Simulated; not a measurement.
# B5Os3Eu2, PBE: a self-consistent calculation at fixed positions

Program: an electronic-structure code (development build), plane waves with its own PAW datasets. The cell is a known structure type with other elements put in, then strained and with its atoms displaced. It was generated, and needn't be a real material.

## Input

Lengths are in Å, energies in eV and positions fractional. Keys for the starting density, mixing and convergence are left out.

```yaml
crystal:
  lattice:
    - [-0.048943, 4.249823, -0.056931]
    - [0.669867, -2.204465, 5.351138]
    - [6.83958, -2.204943, 0.106766]
  atoms:
    - { symbol: B, position: [0.393153, 0.000976, 0.304374] }
    - { symbol: B, position: [0.111407, 0.992507, 0.709192] }
    - { symbol: B, position: [0.493777, 0.017632, 0.869966] }
    - { symbol: B, position: [0.587782, 0.998701, 0.102576] }
    - { symbol: B, position: [0.723516, 0.505287, 0.499401] }
    - { symbol: Os, position: [0.871444, 0.858721, 0.407597] }
    - { symbol: Os, position: [0.623233, 0.144022, 0.608805] }
    - { symbol: Os, position: [0.967906, 0.007324, 0.001296] }
    - { symbol: Eu, position: [0.036566, 0.421035, 0.251776] }
    - { symbol: Eu, position: [0.357579, 0.563039, 0.770896] }
kpoints:
  mp_grid: { grid: [5, 4, 3], shift: [0.5, 0.0, 0.0] }
magnetization:
  spin_polarized: false
scf:
  occupations: { method: fermi_dirac }
  lower_state_search: "off"
hamiltonian:
  pseudopotentials: { kind: paw }
  xc: pbe
basis:
  ecutwfc: 420
```

## Result

- Free energy: -52454.7314 eV per cell, -5245.4731 eV per atom (its zero depends on the PAW datasets)
- Energy extrapolated to zero smearing: -52453.8770 eV per cell
- Valence electrons: 97
- k-points at the start of the run: 31
- Spin: not polarised

Electrons near each atom are the smooth valence density's integral over a sphere (radii in Å: B 1.15, Os 1.40, Eu 1.40). The spheres may overlap, only waves up to 11 Å⁻¹ are summed, and the values aren't ionic charges.

| Atom | Electrons |
|---|---|
| B 1 | 2.81 |
| B 2 | 3.00 |
| B 3 | 3.85 |
| B 4 | 3.45 |
| B 5 | 3.29 |
| Os 6 | 15.08 |
| Os 7 | 15.17 |
| Os 8 | 15.19 |
| Eu 9 | 14.74 |
| Eu 10 | 14.74 |

Long-wave Fourier components of the smooth valence density, as its integral over the cell times exp(-iG·r), in electrons:

| h k l | d, Å | Re | Im |
|---|---|---|---|
| 0 0 1 | 6.755 | -7.28 | 1.33 |
| 0 1 0 | 5.314 | 12.0 | -2.06 |
| 0 1 1 | 4.471 | 3.22 | -0.25 |
| 0 1 -1 | 3.933 | 2.04 | -0.86 |
| 1 -1 -1 | 3.891 | 9.96 | 8.48 |
| 1 0 0 | 3.785 | 10.9 | 6.91 |
| 1 -1 0 | 3.751 | 2.25 | 15.5 |
| 1 0 -1 | 3.725 | 0.90 | 13.2 |
| 0 0 2 | 3.378 | -5.32 | 2.52 |
| 1 -1 -2 | 3.088 | 17.7 | -30.1 |
| 0 1 2 | 3.037 | 12.2 | -0.68 |
| 1 0 1 | 2.997 | 11.6 | -31.0 |
| 1 0 -2 | 2.909 | 2.82 | 8.92 |
| 1 -1 1 | 2.887 | 4.72 | 7.82 |

This state isn't known to be the ground state.
